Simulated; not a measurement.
# Tb2O4, r2SCAN: a self-consistent calculation at fixed positions

Program: an electronic-structure code (development build), plane waves with its own PAW datasets. The cell is a known structure type with other elements put in, at an estimated volume. It was generated, and needn't be a real material.

## Input

Lengths are in Å, energies in eV and positions fractional. Keys for the starting density, mixing and convergence are left out.

```yaml
crystal:
  lattice:
    - [2.55076411, 2.55076411, 0.0]
    - [-2.55076411, 2.55076411, 0.0]
    - [0.0, 0.0, 5.10152821]
  atoms:
    - { symbol: Tb, position: [0.0, 0.0, 0.0], spin: 7.0 }
    - { symbol: Tb, position: [0.5, 0.5, 0.5], spin: -7.0 }
    - { symbol: O, position: [0.5, 0.0, 0.25] }
    - { symbol: O, position: [0.0, 0.5, 0.75] }
    - { symbol: O, position: [0.5, 0.0, 0.75] }
    - { symbol: O, position: [0.0, 0.5, 0.25] }
kpoints:
  mp_grid: { grid: [5, 5, 4], shift: [0.0, 0.0, 0.5] }
magnetization:
  spin_polarized: true
scf:
  occupations: { method: fermi_dirac }
hamiltonian:
  pseudopotentials: { kind: paw }
  xc: r2scan
basis:
  ecutwfc: 500
```

## Result

- Free energy: -22197.6324 eV per cell, -3699.6054 eV per atom (its zero depends on the PAW datasets)
- Energy extrapolated to zero smearing: -22197.6305 eV per cell
- Valence electrons: 62
- k-points at the start of the run: 12
- Spin: collinear
- Total spin moment of the cell: about 0.0 μB

Electrons near each atom are the smooth valence density's integral over a sphere (radii in Å: Tb 1.40, O 0.95). The spheres may overlap, only waves up to 11 Å⁻¹ are summed, and the values aren't ionic charges. The spin moments are the program's own, from other spheres that don't overlap.

| Atom | Electrons | Spin moment, μB |
|---|---|---|
| Tb 1 | 17.06 | 6.42 |
| Tb 2 | 17.06 | -6.42 |
| O 3 | 5.82 | 0.00 |
| O 4 | 5.82 | 0.00 |
| O 5 | 5.82 | 0.00 |
| O 6 | 5.82 | 0.00 |

Long-wave Fourier components of the smooth valence density, as its integral over the cell times exp(-iG·r), in electrons:

| h k l | d, Å | Re | Im |
|---|---|---|---|
| 0 1 1 | 2.945 | 22.5 | 0.00 |
| 0 1 -1 | 2.945 | 22.5 | 0.00 |
| 1 0 1 | 2.945 | 22.5 | 0.00 |
| 1 0 -1 | 2.945 | 22.5 | 0.00 |
| 1 1 0 | 2.551 | 3.52 | 0.00 |
| 1 -1 0 | 2.551 | 3.52 | 0.00 |
| 0 0 2 | 2.551 | 3.52 | 0.00 |
| 0 2 0 | 1.804 | 23.2 | 0.00 |
| 2 0 0 | 1.804 | 23.2 | 0.00 |
| 1 1 2 | 1.804 | 23.2 | 0.00 |
| 1 1 -2 | 1.804 | 23.2 | 0.00 |
| 1 -1 2 | 1.804 | 23.2 | 0.00 |
| 1 -1 -2 | 1.804 | 23.2 | 0.00 |
| 1 2 1 | 1.538 | 9.42 | 0.00 |

This state isn't known to be the ground state. An open f shell has many self-consistent states, and a run often ends in a higher one.
